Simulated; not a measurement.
# O4Sr2Ru, a composed functional: a self-consistent calculation at fixed positions

Program: an electronic-structure code (development build), plane waves with its own PAW datasets. The cell is strained, with displaced atoms. It was generated, and needn't be a real material.

## Input

Lengths are in Å, energies in eV and positions fractional. Keys for the starting density, mixing and convergence are left out.

```yaml
crystal:
  lattice:
    - [0.03148, 4.011513, -0.001779]
    - [4.015745, 0.03148, 0.00412]
    - [2.016855, 2.024413, -6.597174]
  atoms:
    - { symbol: O, position: [0.982318, 0.439511, 0.009738] }
    - { symbol: O, position: [0.499862, 0.023899, 0.989648] }
    - { symbol: Sr, position: [0.341944, 0.313168, 0.307816] }
    - { symbol: Sr, position: [0.718328, 0.63578, 0.676897] }
    - { symbol: Ru, position: [0.013325, 0.017437, 0.927855] }
    - { symbol: O, position: [0.085649, 0.156127, 0.686307] }
    - { symbol: O, position: [0.813855, 0.850878, 0.314794] }
kpoints:
  mp_grid: { grid: [5, 5, 3], shift: [0.0, 0.0, 0.0] }
magnetization:
  spin_polarized: false
scf:
  occupations: { method: cold, width: 0.2216 }
  lower_state_search: "off"
hamiltonian:
  pseudopotentials: { kind: paw }
  xc: { exchange: b88, correlation: none }
basis:
  ecutwfc: 420
```

## Result

- Free energy: -15088.8173 eV per cell, -2155.5453 eV per atom (its zero depends on the PAW datasets)
- Energy extrapolated to zero smearing: -15088.8133 eV per cell
- Valence electrons: 60
- k-points at the start of the run: 38
- Spin: not polarised

Electrons near each atom are the smooth valence density's integral over a sphere (radii in Å: O 0.95, Sr 1.40, Ru 1.40). The spheres may overlap, only waves up to 11 Å⁻¹ are summed, and the values aren't ionic charges.

| Atom | Electrons |
|---|---|
| O 1 | 5.64 |
| O 2 | 5.64 |
| Sr 3 | 8.02 |
| Sr 4 | 8.15 |
| Ru 5 | 16.30 |
| O 6 | 6.02 |
| O 7 | 5.56 |

Long-wave Fourier components of the smooth valence density, as its integral over the cell times exp(-iG·r), in electrons:

| h k l | d, Å | Re | Im |
|---|---|---|---|
| 0 0 1 | 6.598 | 13.2 | 5.68 |
| 0 1 0 | 3.844 | 11.2 | -4.90 |
| 0 1 1 | 3.839 | 9.67 | 0.12 |
| 1 0 1 | 3.839 | 6.59 | 6.42 |
| 1 0 0 | 3.837 | 13.2 | 2.71 |
| 0 0 2 | 3.299 | 2.15 | 7.76 |
| 0 1 -1 | 2.969 | 8.39 | -6.73 |
| 1 0 2 | 2.965 | 6.32 | 2.71 |
| 0 1 2 | 2.963 | 6.39 | 8.07 |
| 1 0 -1 | 2.963 | 8.69 | -8.67 |
| 1 1 1 | 2.860 | 17.4 | 3.56 |
| 1 -1 0 | 2.816 | 16.7 | 0.68 |
| 1 1 0 | 2.625 | -6.03 | -3.41 |
| 1 1 2 | 2.624 | -7.42 | 2.78 |

This state isn't known to be the ground state.
